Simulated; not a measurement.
# Sb4Yb2Mg4, PBE: a self-consistent calculation at fixed positions

Program: an electronic-structure code (development build), plane waves with its own PAW datasets. The cell matches entry 7222677 of the Crystallography Open Database, at 0.965 times its volume per atom.

## Input

Lengths are in Å, energies in eV and positions fractional. Keys for the starting density, mixing and convergence are left out.

```yaml
crystal:
  lattice:
    - [4.59535958, 0.0, 0.0]
    - [-4.59535958, 7.95939997, 0.0]
    - [0.0, 0.0, 7.45140026]
  atoms:
    - { symbol: Sb, position: [0.6667, 0.16665, 0.24529] }
    - { symbol: Sb, position: [0.6667, 0.66665, 0.24529] }
    - { symbol: Sb, position: [0.3333, 0.33335, 0.75471] }
    - { symbol: Sb, position: [0.3333, 0.83335, 0.75471] }
    - { symbol: Yb, position: [0.0, 0.0, 0.0] }
    - { symbol: Yb, position: [0.0, 0.5, 0.0] }
    - { symbol: Mg, position: [0.6667, 0.16665, 0.6317] }
    - { symbol: Mg, position: [0.6667, 0.66665, 0.6317] }
    - { symbol: Mg, position: [0.3333, 0.33335, 0.3683] }
    - { symbol: Mg, position: [0.3333, 0.83335, 0.3683] }
kpoints:
  mp_grid: { grid: [5, 3, 3], shift: [0.5, 0.5, 0.5] }
magnetization:
  spin_polarized: true
scf:
  occupations: { method: fermi_dirac }
hamiltonian:
  pseudopotentials: { kind: paw }
  xc: pbe
basis:
  ecutwfc: 420
```

## Result

- Free energy: -61229.9631 eV per cell, -6122.9963 eV per atom (its zero depends on the PAW datasets)
- Energy extrapolated to zero smearing: -61229.9082 eV per cell
- Valence electrons: 148
- k-points at the start of the run: 23
- Spin: collinear, with every site's spin moment under 0.01 μB

Electrons near each atom are the smooth valence density's integral over a sphere (radii in Å: Sb 1.40, Yb 1.40, Mg 1.40). The spheres may overlap, only waves up to 11 Å⁻¹ are summed, and the values aren't ionic charges.

| Atom | Electrons |
|---|---|
| Sb 1 | 13.31 |
| Sb 2 | 13.31 |
| Sb 3 | 13.31 |
| Sb 4 | 13.31 |
| Yb 5 | 22.02 |
| Yb 6 | 22.02 |
| Mg 7 | 8.95 |
| Mg 8 | 8.95 |
| Mg 9 | 8.95 |
| Mg 10 | 8.95 |

Long-wave Fourier components of the smooth valence density, as its integral over the cell times exp(-iG·r), in electrons:

| h k l | d, Å | Re | Im |
|---|---|---|---|
| 0 0 1 | 7.451 | 21.0 | 0.00 |
| 0 2 0 | 3.980 | 0.08 | 0.00 |
| 1 0 0 | 3.980 | 0.07 | 0.00 |
| 1 -2 0 | 3.980 | 0.03 | 0.00 |
| 0 0 2 | 3.726 | -7.81 | 0.00 |
| 0 2 1 | 3.510 | 29.7 | 0.00 |
| 0 2 -1 | 3.510 | 61.0 | 0.00 |
| 1 0 1 | 3.510 | 61.0 | 0.00 |
| 1 0 -1 | 3.510 | 29.7 | 0.00 |
| 1 -2 1 | 3.510 | 29.7 | 0.00 |
| 1 -2 -1 | 3.510 | 61.1 | 0.00 |
| 0 2 2 | 2.720 | 23.5 | 0.00 |
| 0 2 -2 | 2.720 | 73.3 | 0.00 |
| 1 0 2 | 2.720 | 73.3 | 0.00 |

This state isn't known to be the ground state.
